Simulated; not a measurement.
# V2Cl4, PBE +U with spin-orbit coupling: a self-consistent calculation at fixed positions

Program: an electronic-structure code (development build), plane waves with its own PAW datasets. The cell is a known structure type with other elements put in, at an estimated volume. It was generated, and needn't be a real material.

## Input

Lengths are in Å, energies in eV and positions fractional. Keys for the starting density, mixing and convergence are left out.

```yaml
crystal:
  lattice:
    - [6.01371841, 0.0, 0.0]
    - [0.0, 6.01371841, 0.0]
    - [0.0, 0.0, 3.95312788]
  atoms:
    - { symbol: V, position: [0.0, 0.0, 0.0] }
    - { symbol: V, position: [0.5, 0.5, 0.5] }
    - { symbol: Cl, position: [0.304, 0.304, 0.0] }
    - { symbol: Cl, position: [0.696, 0.696, 0.0] }
    - { symbol: Cl, position: [0.804, 0.196, 0.5] }
    - { symbol: Cl, position: [0.196, 0.804, 0.5] }
kpoints:
  mp_grid: { grid: [3, 3, 5], shift: [0.0, 0.0, 0.5] }
magnetization:
  noncollinear: true
  spin_orbit: true
scf:
  occupations: { method: fermi_dirac, width: 0.0138 }
hamiltonian:
  pseudopotentials: { kind: paw_fr }
  xc: pbe
  hubbard:
    projectors: all-electron-ortho-atomic
    sites: [{ species: V, l: d, u_eff: 6.7 }]
basis:
  ecutwfc: 420
```

## Result

- Free energy: -10138.9070 eV per cell, -1689.8178 eV per atom (its zero depends on the PAW datasets)
- Energy extrapolated to zero smearing: -10138.9067 eV per cell
- Valence electrons: 54
- k-points at the start of the run: 23 (the crystal's symmetry wasn't imposed)
- Spin: spinor wavefunctions, with every site's spin moment under 0.01 μB

Electrons near each atom are the smooth valence density's integral over a sphere (radii in Å: V 1.40, Cl 1.28). The spheres may overlap, only waves up to 11 Å⁻¹ are summed, and the values aren't ionic charges.

| Atom | Electrons |
|---|---|
| V 1 | 11.55 |
| V 2 | 11.76 |
| Cl 3 | 6.26 |
| Cl 4 | 6.26 |
| Cl 5 | 6.26 |
| Cl 6 | 6.26 |

Eigenvalues of the Hubbard occupation matrices (spin and orbital together):

- V 1 3d: 0.03 0.03 0.03 0.03 0.11 0.11 0.48 0.48 0.99 0.99
- V 2 3d: 0.02 0.02 0.07 0.07 0.07 0.07 0.71 0.71 0.99 0.99

Long-wave Fourier components of the smooth valence density, as the integral over the cell of the density times exp(-iG·r), in electrons:

| h k l | d, Å | Re | Im |
|---|---|---|---|
| 0 1 0 | 6.014 | -0.15 | 0.00 |
| 1 0 0 | 6.014 | -0.15 | 0.00 |
| 1 1 0 | 4.252 | 22.0 | 0.00 |
| 1 -1 0 | 4.252 | 22.1 | 0.00 |
| 0 0 1 | 3.953 | -0.18 | 0.00 |
| 0 1 1 | 3.303 | 12.2 | 0.00 |
| 0 1 -1 | 3.303 | 12.2 | 0.00 |
| 1 0 1 | 3.303 | 12.2 | 0.00 |
| 1 0 -1 | 3.303 | 12.2 | 0.00 |
| 0 2 0 | 3.007 | 5.72 | 0.00 |
| 2 0 0 | 3.007 | 5.72 | 0.00 |
| 1 1 1 | 2.895 | -12.0 | 0.00 |
| 1 1 -1 | 2.895 | -12.0 | 0.00 |
| 1 -1 1 | 2.895 | 11.7 | 0.00 |

A later search on this cell and these settings reached a state 1188 meV per atom lower, so the state above isn't the ground state.
